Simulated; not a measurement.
# W2Cd2O8, PBE: a self-consistent calculation at fixed positions

Program: an electronic-structure code (development build), plane waves with its own PAW datasets. The cell matches entry 1520645 of the Crystallography Open Database, at 0.974 times its volume per atom.

## Input

Lengths are in Å, energies in eV and positions fractional. Keys for the starting density, mixing and convergence are left out.

```yaml
crystal:
  lattice:
    - [4.995212, 0.0, 0.0]
    - [0.0, 5.817935, 0.0]
    - [-0.129796, 0.0, 5.037245]
  atoms:
    - { symbol: W, position: [0.0, 0.17855, 0.25] }
    - { symbol: W, position: [0.0, 0.82145, 0.75] }
    - { symbol: Cd, position: [0.5, 0.69729, 0.25] }
    - { symbol: Cd, position: [0.5, 0.30271, 0.75] }
    - { symbol: O, position: [0.2018, 0.0955, 0.9504] }
    - { symbol: O, position: [0.7982, 0.0955, 0.5496] }
    - { symbol: O, position: [0.7982, 0.9045, 0.0496] }
    - { symbol: O, position: [0.2018, 0.9045, 0.4504] }
    - { symbol: O, position: [0.242, 0.3703, 0.3839] }
    - { symbol: O, position: [0.758, 0.3703, 0.1161] }
    - { symbol: O, position: [0.758, 0.6297, 0.6161] }
    - { symbol: O, position: [0.242, 0.6297, 0.8839] }
kpoints:
  mp_grid: { grid: [4, 3, 4], shift: [0.0, 0.0, 0.0] }
magnetization:
  spin_polarized: false
scf:
  occupations: { method: fermi_dirac }
  lower_state_search: "off"
hamiltonian:
  pseudopotentials: { kind: paw }
  xc: pbe
basis:
  ecutwfc: 420
```

## Result

- Free energy: -41820.4032 eV per cell, -3485.0336 eV per atom (its zero depends on the PAW datasets)
- Energy extrapolated to zero smearing: -41820.4032 eV per cell
- Valence electrons: 116
- k-points at the start of the run: 20
- Spin: not polarised

Electrons near each atom are the smooth valence density's integral over a sphere (radii in Å: W 1.40, Cd 1.40, O 0.95). The spheres may overlap, only waves up to 11 Å⁻¹ are summed, and the values aren't ionic charges.

| Atom | Electrons |
|---|---|
| W 1 | 13.83 |
| W 2 | 13.83 |
| Cd 3 | 18.72 |
| Cd 4 | 18.72 |
| O 5 | 5.80 |
| O 6 | 5.80 |
| O 7 | 5.80 |
| O 8 | 5.80 |
| O 9 | 5.79 |
| O 10 | 5.79 |
| O 11 | 5.79 |
| O 12 | 5.79 |

Long-wave Fourier components of the smooth valence density, as its integral over the cell times exp(-iG·r), in electrons:

| h k l | d, Å | Re | Im |
|---|---|---|---|
| 0 1 0 | 5.818 | 1.46 | 0.00 |
| 1 0 0 | 4.994 | -5.20 | 0.00 |
| 0 1 1 | 3.808 | 6.69 | 0.00 |
| 0 1 -1 | 3.808 | -6.69 | 0.00 |
| 1 1 0 | 3.789 | 21.8 | 0.00 |
| 1 -1 0 | 3.789 | 21.8 | 0.00 |
| 1 1 -1 | 3.057 | 38.8 | 0.00 |
| 1 -1 -1 | 3.057 | -38.8 | 0.00 |
| 1 1 1 | 3.000 | -37.2 | 0.00 |
| 1 -1 1 | 3.000 | 37.2 | 0.00 |
| 0 2 0 | 2.909 | -24.1 | 0.00 |
| 0 2 1 | 2.519 | -8.62 | 0.00 |
| 0 2 -1 | 2.519 | 8.62 | 0.00 |
| 0 0 2 | 2.519 | -20.6 | 0.00 |

This state isn't known to be the ground state.
